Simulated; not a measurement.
# Cd2Al2Br8, a composed functional +U: a self-consistent calculation at fixed positions

Program: an electronic-structure code (development build), plane waves with its own PAW datasets. The cell is a known structure type with other elements put in, then strained and with its atoms displaced. It was generated, and needn't be a real material.

## Input

Lengths are in Å, energies in eV and positions fractional. Keys for the starting density, mixing and convergence are left out.

```yaml
crystal:
  lattice:
    - [5.868402, -0.018367, -0.038047]
    - [-0.018367, 5.746346, 0.016216]
    - [-0.070389, 0.030001, 10.775986]
  atoms:
    - { symbol: Cd, position: [0.493362, 0.503914, 0.496322] }
    - { symbol: Cd, position: [0.504491, 0.51694, 0.012683] }
    - { symbol: Al, position: [0.501512, 0.002276, 0.252428] }
    - { symbol: Al, position: [0.991442, 0.500875, 0.748008] }
    - { symbol: Br, position: [0.735664, 0.240431, 0.354903] }
    - { symbol: Br, position: [0.233103, 0.258725, 0.61987] }
    - { symbol: Br, position: [0.255433, 0.768433, 0.363744] }
    - { symbol: Br, position: [0.768455, 0.739868, 0.625813] }
    - { symbol: Br, position: [0.729743, 0.771136, 0.130458] }
    - { symbol: Br, position: [0.232552, 0.75386, 0.877492] }
    - { symbol: Br, position: [0.264498, 0.216536, 0.119919] }
    - { symbol: Br, position: [0.776942, 0.229573, 0.873807] }
kpoints:
  mp_grid: { grid: [3, 3, 2], shift: [0.5, 0.0, 0.5] }
magnetization:
  spin_polarized: false
scf:
  occupations: { method: fermi_dirac }
  lower_state_search: "off"
hamiltonian:
  pseudopotentials: { kind: paw }
  xc: { exchange: { rpw86: 0.17, rpbe: 0.83 }, correlation: pbe }
  hubbard:
    projectors: all-electron-ortho-atomic
    sites: [{ species: Cd, l: d, u_eff: 9.69 }]
basis:
  ecutwfc: 420
```

## Result

- Free energy: -39982.3939 eV per cell, -3331.8662 eV per atom (its zero depends on the PAW datasets)
- Energy extrapolated to zero smearing: -39982.3087 eV per cell
- Valence electrons: 102
- k-points at the start of the run: 9
- Spin: not polarised

Electrons near each atom are the smooth valence density's integral over a sphere (radii in Å: Cd 1.40, Al 1.40, Br 1.40). The spheres may overlap, only waves up to 11 Å⁻¹ are summed, and the values aren't ionic charges.

| Atom | Electrons |
|---|---|
| Cd 1 | 18.96 |
| Cd 2 | 18.97 |
| Al 3 | 2.55 |
| Al 4 | 2.22 |
| Br 5 | 6.23 |
| Br 6 | 6.19 |
| Br 7 | 6.22 |
| Br 8 | 6.22 |
| Br 9 | 6.30 |
| Br 10 | 6.16 |
| Br 11 | 6.21 |
| Br 12 | 6.12 |

Eigenvalues of the Hubbard occupation matrices (for one spin):

- Cd 1 4d: 1.00 1.00 1.00 1.00 1.00
- Cd 2 4d: 1.00 1.00 1.00 1.00 1.00

Long-wave Fourier components of the smooth valence density, as its integral over the cell times exp(-iG·r), in electrons:

| h k l | d, Å | Re | Im |
|---|---|---|---|
| 0 0 1 | 10.775 | 0.74 | -2.91 |
| 1 0 0 | 5.868 | -34.4 | -0.22 |
| 0 1 0 | 5.746 | -32.0 | 2.32 |
| 0 0 2 | 5.388 | 29.3 | -2.07 |
| 1 0 -1 | 5.182 | -0.30 | -6.85 |
| 1 0 1 | 5.125 | 0.03 | 9.18 |
| 0 1 1 | 5.082 | 1.94 | -1.91 |
| 0 1 -1 | 5.059 | 1.66 | 4.34 |
| 1 -1 0 | 4.119 | 29.3 | 2.16 |
| 1 1 0 | 4.093 | 29.4 | -2.17 |
| 1 0 -2 | 3.994 | -31.1 | -4.14 |
| 1 0 2 | 3.943 | -30.5 | 0.53 |
| 0 1 2 | 3.941 | -30.7 | 4.06 |
| 0 1 -2 | 3.919 | -31.1 | -0.41 |

This state isn't known to be the ground state.
